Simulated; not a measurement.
# LuMn, a composed functional: a self-consistent calculation at fixed positions

Program: an electronic-structure code (development build), plane waves with its own PAW datasets. The system is an isolated atom, molecule or cluster in a periodic box.

## Input

Lengths are in Å, energies in eV and positions fractional. Keys for the starting density, mixing and convergence are left out.

```yaml
crystal:
  lattice:
    - [10.49037, 0.0, 0.0]
    - [0.0, 8.631101, 0.0]
    - [0.0, 0.0, 10.959745]
  atoms:
    - { symbol: Lu, position: [0.418026711, 0.525602235, 0.379949417], spin: 1.21 }
    - { symbol: Mn, position: [0.581973289, 0.474397765, 0.620050583], spin: 1.21 }
kpoints:
  mp_grid: { grid: [1, 1, 1], shift: [0.0, 0.0, 0.0] }
magnetization:
  spin_polarized: true
scf:
  occupations: { method: fermi_dirac, width: 0.0374 }
  lower_state_search: "off"
hamiltonian:
  pseudopotentials: { kind: paw }
  xc: { exchange: pbe, correlation: lyp }
basis:
  ecutwfc: 420
```

## Result

- Free energy: -18615.1608 eV per cell, -9307.5804 eV per atom (its zero depends on the PAW datasets)
- Valence electrons: 40
- Spin: collinear
- Total spin moment of the cell: about 4.0 μB

Electrons near each atom are the smooth valence density's integral over a sphere (radii in Å: Lu 1.40, Mn 1.40). The spheres may overlap, only waves up to 11 Å⁻¹ are summed, and the values aren't ionic charges. The spin moments are the program's own, from other spheres that don't overlap.

| Atom | Electrons | Spin moment, μB |
|---|---|---|
| Lu 1 | 22.61 | -0.29 |
| Mn 2 | 13.74 | 4.37 |

Long-wave Fourier components of the smooth valence density, as its integral over the cell times exp(-iG·r), in electrons:

| h k l | d, Å | Re | Im |
|---|---|---|---|
| 0 0 1 | 10.960 | -28.0 | -6.41 |
| 1 0 0 | 10.490 | -33.3 | -4.60 |
| 0 1 0 | 8.631 | -37.1 | 1.46 |
| 1 0 1 | 7.578 | 11.1 | 8.55 |
| 1 0 -1 | 7.578 | 35.9 | -2.13 |
| 0 1 1 | 6.781 | 30.2 | 4.92 |
| 0 1 -1 | 6.781 | 22.2 | -6.97 |
| 1 1 0 | 6.665 | 34.0 | 3.04 |
| 1 -1 0 | 6.665 | 28.3 | 5.49 |
| 1 1 1 | 5.695 | -15.8 | -7.60 |
| 1 1 -1 | 5.695 | -32.3 | 3.31 |
| 1 -1 1 | 5.695 | -5.07 | -8.40 |
| 1 -1 -1 | 5.695 | -35.0 | 0.67 |
| 0 0 2 | 5.480 | 2.26 | 8.42 |

This state isn't known to be the ground state.
